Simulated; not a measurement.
# As2Li6, r2SCAN with spin-orbit coupling: a self-consistent calculation at fixed positions

Program: an electronic-structure code (development build), plane waves with its own PAW datasets. The cell is a known structure type with other elements put in, at an estimated volume. It was generated, and needn't be a real material.

## Input

Lengths are in Å, energies in eV and positions fractional. Keys for the starting density, mixing and convergence are left out.

```yaml
crystal:
  lattice:
    - [4.480909, 0.0, 0.0]
    - [-2.240455, 3.880586, 0.0]
    - [0.0, 0.0, 7.919991]
  atoms:
    - { symbol: As, position: [0.3333, 0.6667, 0.25] }
    - { symbol: As, position: [0.6666, 0.3333, 0.75] }
    - { symbol: Li, position: [0.0, 0.0, 0.25] }
    - { symbol: Li, position: [0.0, 0.0, 0.75] }
    - { symbol: Li, position: [0.3333, 0.6667, 0.583] }
    - { symbol: Li, position: [0.6666, 0.3333, 0.083] }
    - { symbol: Li, position: [0.3333, 0.6667, 0.917] }
    - { symbol: Li, position: [0.6667, 0.3334, 0.417] }
kpoints:
  mp_grid: { grid: [5, 5, 3], shift: [0.0, 0.0, 0.5] }
magnetization:
  noncollinear: true
  spin_orbit: true
scf:
  occupations: { method: fermi_dirac }
hamiltonian:
  pseudopotentials: { kind: paw_fr }
  xc: r2scan
basis:
  ecutwfc: 500
```

## Result

- Free energy: -10960.4376 eV per cell, -1370.0547 eV per atom (its zero depends on the PAW datasets)
- Energy extrapolated to zero smearing: -10960.4375 eV per cell
- Valence electrons: 48
- k-points at the start of the run: 38
- Spin: spinor wavefunctions, with every site's spin moment under 0.01 μB

Electrons near each atom are the smooth valence density's integral over a sphere (radii in Å: As 1.40, Li 1.40). The spheres may overlap, only waves up to 11 Å⁻¹ are summed, and the values aren't ionic charges.

| Atom | Electrons |
|---|---|
| As 1 | 14.14 |
| As 2 | 14.14 |
| Li 3 | 2.75 |
| Li 4 | 2.75 |
| Li 5 | 2.61 |
| Li 6 | 2.61 |
| Li 7 | 2.61 |
| Li 8 | 2.61 |

Long-wave Fourier components of the smooth valence density, as its integral over the cell times exp(-iG·r), in electrons:

| h k l | d, Å | Re | Im |
|---|---|---|---|
| 0 0 2 | 3.960 | -23.9 | 0.00 |
| 0 1 0 | 3.881 | -11.8 | 0.00 |
| 1 -1 0 | 3.881 | -11.8 | -0.01 |
| 1 0 0 | 3.881 | -11.8 | 0.00 |
| 0 1 1 | 3.485 | 15.9 | 0.00 |
| 0 1 -1 | 3.485 | -15.9 | 0.00 |
| 1 -1 1 | 3.485 | 15.9 | 0.01 |
| 1 -1 -1 | 3.485 | -15.9 | -0.01 |
| 1 0 1 | 3.485 | -15.9 | -0.01 |
| 1 0 -1 | 3.485 | 15.9 | 0.01 |
| 0 1 2 | 2.772 | 4.14 | 0.00 |
| 0 1 -2 | 2.772 | 4.14 | 0.00 |
| 1 -1 2 | 2.772 | 4.15 | 0.00 |
| 1 -1 -2 | 2.772 | 4.15 | 0.00 |

This state isn't known to be the ground state.
